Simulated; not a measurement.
# Si4Cu4Tb3, PBE: a self-consistent calculation at fixed positions

Program: an electronic-structure code (development build), plane waves with its own PAW datasets. The cell is strained, with displaced atoms. It was generated, and needn't be a real material.

## Input

Lengths are in Å, energies in eV and positions fractional. Keys for the starting density, mixing and convergence are left out.

```yaml
crystal:
  lattice:
    - [-0.011053, -0.019593, 4.161403]
    - [-0.054615, -6.653383, 0.031018]
    - [6.987825, 3.393748, -2.114557]
  atoms:
    - { symbol: Si, position: [0.255712, 0.703602, 0.445884] }
    - { symbol: Si, position: [0.799366, 0.280804, 0.566212] }
    - { symbol: Cu, position: [0.323649, 0.168905, 0.673709] }
    - { symbol: Cu, position: [0.681616, 0.844825, 0.347588] }
    - { symbol: Cu, position: [0.331905, 0.492854, 0.661164] }
    - { symbol: Cu, position: [0.657425, 0.479852, 0.320782] }
    - { symbol: Si, position: [0.516696, 0.839528, 0.018025] }
    - { symbol: Si, position: [0.506039, 0.182404, 0.992966] }
    - { symbol: Tb, position: [0.164716, 0.10382, 0.233572] }
    - { symbol: Tb, position: [0.883372, 0.915896, 0.749409] }
    - { symbol: Tb, position: [0.011448, 0.514512, 0.996196] }
kpoints:
  mp_grid: { grid: [5, 3, 3], shift: [0.0, 0.5, 0.5] }
magnetization:
  spin_polarized: false
scf:
  occupations: { method: fermi_dirac }
  lower_state_search: "off"
hamiltonian:
  pseudopotentials: { kind: paw }
  xc: pbe
basis:
  ecutwfc: 420
```

## Result

- Free energy: -58864.9010 eV per cell, -5351.3546 eV per atom (its zero depends on the PAW datasets)
- Energy extrapolated to zero smearing: -58863.6797 eV per cell
- Valence electrons: 149
- k-points at the start of the run: 23
- Spin: not polarised

Electrons near each atom are the smooth valence density's integral over a sphere (radii in Å: Si 1.40, Cu 1.40, Tb 1.40). The spheres may overlap, only waves up to 11 Å⁻¹ are summed, and the values aren't ionic charges.

| Atom | Electrons |
|---|---|
| Si 1 | 3.38 |
| Si 2 | 3.44 |
| Cu 3 | 18.86 |
| Cu 4 | 18.70 |
| Cu 5 | 18.73 |
| Cu 6 | 18.69 |
| Si 7 | 3.53 |
| Si 8 | 3.58 |
| Tb 9 | 17.00 |
| Tb 10 | 16.95 |
| Tb 11 | 16.87 |

Long-wave Fourier components of the smooth valence density, as its integral over the cell times exp(-iG·r), in electrons:

| h k l | d, Å | Re | Im |
|---|---|---|---|
| 0 0 1 | 6.954 | -16.7 | 0.77 |
| 0 1 -1 | 6.040 | -12.2 | -0.84 |
| 0 1 0 | 5.963 | -4.31 | -4.28 |
| 1 0 -1 | 3.992 | -0.90 | -6.46 |
| 1 0 0 | 3.981 | -2.84 | -3.84 |
| 0 1 -2 | 3.833 | 1.21 | 6.77 |
| 0 1 1 | 3.775 | 5.05 | 1.25 |
| 1 1 -1 | 3.543 | 35.3 | -3.04 |
| 1 -1 0 | 3.513 | 39.1 | -2.09 |
| 0 0 2 | 3.477 | -37.9 | -2.53 |
| 0 2 -1 | 3.326 | 3.81 | -7.79 |
| 1 1 -2 | 3.174 | -23.7 | 3.50 |
| 1 -1 1 | 3.141 | -33.2 | -1.58 |
| 1 1 0 | 3.140 | -21.7 | 5.06 |

This state isn't known to be the ground state.
